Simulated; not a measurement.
# Ge4Ca2Be4, a composed functional: a self-consistent calculation at fixed positions

Program: an electronic-structure code (development build), plane waves with its own PAW datasets. The cell is a slab in vacuum. It was generated, and needn't be a real material.

## Input

Lengths are in Å, energies in eV and positions fractional. Keys for the starting density, mixing and convergence are left out.

```yaml
crystal:
  lattice:
    - [3.874334, 0.0, 0.0]
    - [-0.001122, -10.418709, 0.0]
    - [0.0, 0.0, 19.83950368]
  atoms:
    - { symbol: Ge, position: [0.301053, 0.335788, 0.42843814] }
    - { symbol: Ge, position: [0.813226, 0.517718, 0.57156186] }
    - { symbol: Ca, position: [0.255196, 0.675771, 0.50079152] }
    - { symbol: Ca, position: [0.70679, 0.188692, 0.49844449] }
    - { symbol: Be, position: [0.225494, 0.988062, 0.56824755] }
    - { symbol: Be, position: [0.825354, 0.86983, 0.43379123] }
    - { symbol: Ge, position: [0.776755, 0.921944, 0.5514184] }
    - { symbol: Ge, position: [0.310941, 0.975715, 0.45384515] }
    - { symbol: Be, position: [0.725963, 0.437407, 0.44831299] }
    - { symbol: Be, position: [0.226076, 0.364879, 0.53916221] }
kpoints:
  mp_grid: { grid: [5, 2, 1], shift: [0.5, 0.5, 0.0] }
magnetization:
  spin_polarized: false
scf:
  occupations: { method: fermi_dirac, width: 0.0214 }
  lower_state_search: "off"
hamiltonian:
  pseudopotentials: { kind: paw }
  xc: { exchange: r2scan, correlation: pbe }
efield:
  axis: 3
  dipole_correction: true
basis:
  ecutwfc: 500
```

## Result

- Free energy: -21219.3993 eV per cell, -2121.9399 eV per atom (its zero depends on the PAW datasets)
- Energy extrapolated to zero smearing: -21219.3931 eV per cell
- Valence electrons: 84
- k-points at the start of the run: 5
- Spin: not polarised

Electrons near each atom are the smooth valence density's integral over a sphere (radii in Å: Ge 1.40, Ca 1.40, Be 1.31). The spheres may overlap, only waves up to 11 Å⁻¹ are summed, and the values aren't ionic charges.

| Atom | Electrons |
|---|---|
| Ge 1 | 13.15 |
| Ge 2 | 12.76 |
| Ca 3 | 8.40 |
| Ca 4 | 8.59 |
| Be 5 | 2.23 |
| Be 6 | 1.76 |
| Ge 7 | 13.21 |
| Ge 8 | 13.08 |
| Be 9 | 1.91 |
| Be 10 | 1.71 |

Long-wave Fourier components of the smooth valence density, as its integral over the cell times exp(-iG·r), in electrons:

| h k l | d, Å | Re | Im |
|---|---|---|---|
| 0 0 1 | 19.840 | -78.2 | 0.27 |
| 0 1 0 | 10.419 | 4.39 | -2.64 |
| 0 0 2 | 9.920 | 62.5 | -0.43 |
| 0 1 1 | 9.224 | -11.7 | -0.36 |
| 0 1 -1 | 9.224 | 1.60 | 4.47 |
| 0 1 2 | 7.184 | 18.5 | 3.83 |
| 0 1 -2 | 7.184 | -5.06 | -4.85 |
| 0 0 3 | 6.613 | -41.1 | 0.42 |
| 0 1 3 | 5.583 | -23.0 | -6.88 |
| 0 1 -3 | 5.583 | 5.74 | 3.97 |
| 0 2 0 | 5.209 | 16.2 | 13.9 |
| 0 2 1 | 5.039 | -10.5 | -5.42 |
| 0 2 -1 | 5.039 | -18.5 | -18.8 |
| 0 0 4 | 4.960 | 19.0 | -0.19 |

This state isn't known to be the ground state.
